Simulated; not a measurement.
# F6TiRb2K, PBE: a self-consistent calculation at fixed positions

Program: an electronic-structure code (development build), plane waves with its own PAW datasets. The cell is strained, with displaced atoms. It was generated, and needn't be a real material.

## Input

Lengths are in Å, energies in eV and positions fractional. Keys for the starting density, mixing and convergence are left out.

```yaml
crystal:
  lattice:
    - [0.068334, 4.292657, 4.187355]
    - [4.468822, -0.04674, 4.302429]
    - [4.4129, 4.351809, 0.009182]
  atoms:
    - { symbol: F, position: [0.756437, 0.215949, 0.268207] }
    - { symbol: F, position: [0.19476, 0.78136, 0.218765] }
    - { symbol: F, position: [0.246254, 0.736459, 0.785544] }
    - { symbol: F, position: [0.78844, 0.193175, 0.793058] }
    - { symbol: F, position: [0.190821, 0.206639, 0.794942] }
    - { symbol: F, position: [0.80541, 0.754841, 0.217007] }
    - { symbol: Ti, position: [0.975089, 0.023486, 0.021477] }
    - { symbol: Rb, position: [0.244277, 0.250957, 0.230494] }
    - { symbol: Rb, position: [0.762983, 0.731358, 0.765861] }
    - { symbol: K, position: [0.518932, 0.470459, 0.513255] }
kpoints:
  mp_grid: { grid: [4, 4, 4], shift: [0.5, 0.0, 0.5] }
magnetization:
  spin_polarized: false
scf:
  occupations: { method: fermi_dirac }
  lower_state_search: "off"
hamiltonian:
  pseudopotentials: { kind: paw }
  xc: pbe
basis:
  ecutwfc: 420
```

## Result

- Free energy: -15433.8165 eV per cell, -1543.3816 eV per atom (its zero depends on the PAW datasets)
- Energy extrapolated to zero smearing: -15433.6937 eV per cell
- Valence electrons: 81
- k-points at the start of the run: 32
- Spin: not polarised

Electrons near each atom are the smooth valence density's integral over a sphere (radii in Å: F 0.96, Ti 1.40, Rb 1.40, K 1.40). The spheres may overlap, only waves up to 11 Å⁻¹ are summed, and the values aren't ionic charges.

| Atom | Electrons |
|---|---|
| F 1 | 6.76 |
| F 2 | 6.77 |
| F 3 | 6.70 |
| F 4 | 6.78 |
| F 5 | 6.83 |
| F 6 | 6.76 |
| Ti 7 | 12.91 |
| Rb 8 | 7.47 |
| Rb 9 | 7.46 |
| K 10 | 8.06 |

Long-wave Fourier components of the smooth valence density, as the integral over the cell of the density times exp(-iG·r), in electrons:

| h k l | d, Å | Re | Im |
|---|---|---|---|
| 0 1 0 | 5.084 | 8.09 | -1.94 |
| 1 1 1 | 5.009 | 8.82 | -0.40 |
| 0 0 1 | 4.996 | 10.8 | -1.03 |
| 1 0 0 | 4.904 | 12.0 | 2.50 |
| 0 1 1 | 4.405 | 15.9 | -0.82 |
| 1 0 1 | 4.345 | 17.9 | -3.75 |
| 1 1 0 | 4.238 | 17.9 | 2.15 |
| 1 2 1 | 3.099 | 10.9 | -1.87 |
| 1 1 2 | 3.099 | 11.2 | 0.28 |
| 1 -1 0 | 3.088 | 11.0 | 0.82 |
| 0 1 -1 | 3.072 | 11.7 | 2.43 |
| 1 0 -1 | 3.011 | 11.5 | 0.43 |
| 2 1 1 | 2.997 | 13.3 | -3.04 |
| 0 2 1 | 2.669 | 3.70 | -3.81 |

This state isn't known to be the ground state.
